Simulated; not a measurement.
# Pt3Y, PBE with spin-orbit coupling: a self-consistent calculation at fixed positions

Program: an electronic-structure code (development build), plane waves with its own PAW datasets. The cell is strained, with displaced atoms. It was generated, and needn't be a real material.

## Input

Lengths are in Å, energies in eV and positions fractional. Keys for the starting density, mixing and convergence are left out.

```yaml
crystal:
  lattice:
    - [4.015858, -0.018121, 0.01618]
    - [-0.018121, 4.017586, -0.011229]
    - [0.01618, -0.011229, 4.058575]
  atoms:
    - { symbol: Pt, position: [0.03181, 0.484156, 0.510468] }
    - { symbol: Pt, position: [0.552879, 0.050799, 0.528883] }
    - { symbol: Pt, position: [0.506639, 0.516337, 0.014843] }
    - { symbol: "Y", position: [0.008385, 0.975104, 0.965512] }
kpoints:
  mp_grid: { grid: [5, 5, 5], shift: [0.5, 0.5, 0.5] }
magnetization:
  noncollinear: true
  spin_orbit: true
scf:
  occupations: { method: fermi_dirac, width: 0.059 }
hamiltonian:
  pseudopotentials: { kind: paw_fr }
  xc: pbe
basis:
  ecutwfc: 420
```

## Result

- Free energy: -41525.1006 eV per cell, -10381.2751 eV per atom (its zero depends on the PAW datasets)
- Energy extrapolated to zero smearing: -41525.0820 eV per cell
- Valence electrons: 65
- k-points at the start of the run: 63
- Spin: spinor wavefunctions, with every site's spin moment under 0.01 μB

Electrons near each atom are the smooth valence density's integral over a sphere (radii in Å: Pt 1.40, Y 1.40). The spheres may overlap, only waves up to 11 Å⁻¹ are summed, and the values aren't ionic charges.

| Atom | Electrons |
|---|---|
| Pt 1 | 17.15 |
| Pt 2 | 17.17 |
| Pt 3 | 17.12 |
| Y 4 | 9.37 |

Long-wave Fourier components of the smooth valence density, as its integral over the cell times exp(-iG·r), in electrons:

| h k l | d, Å | Re | Im |
|---|---|---|---|
| 0 0 1 | 4.058 | -6.36 | 3.63 |
| 0 1 0 | 4.017 | -7.00 | -3.05 |
| 1 0 0 | 4.016 | -5.91 | 1.92 |
| 1 0 1 | 2.866 | -6.33 | -0.16 |
| 0 1 -1 | 2.863 | -5.43 | 2.91 |
| 1 -1 0 | 2.853 | -5.02 | 2.81 |
| 0 1 1 | 2.847 | -4.22 | 9.15 |
| 1 0 -1 | 2.843 | -5.53 | -2.05 |
| 1 1 0 | 2.827 | -3.30 | 6.28 |
| 1 -1 1 | 2.345 | 27.5 | -4.73 |
| 1 -1 -1 | 2.324 | 27.1 | -0.80 |
| 1 1 1 | 2.322 | 24.6 | -8.02 |
| 1 1 -1 | 2.318 | 26.8 | -4.72 |
| 0 0 2 | 2.029 | 21.6 | -3.19 |

This state isn't known to be the ground state.
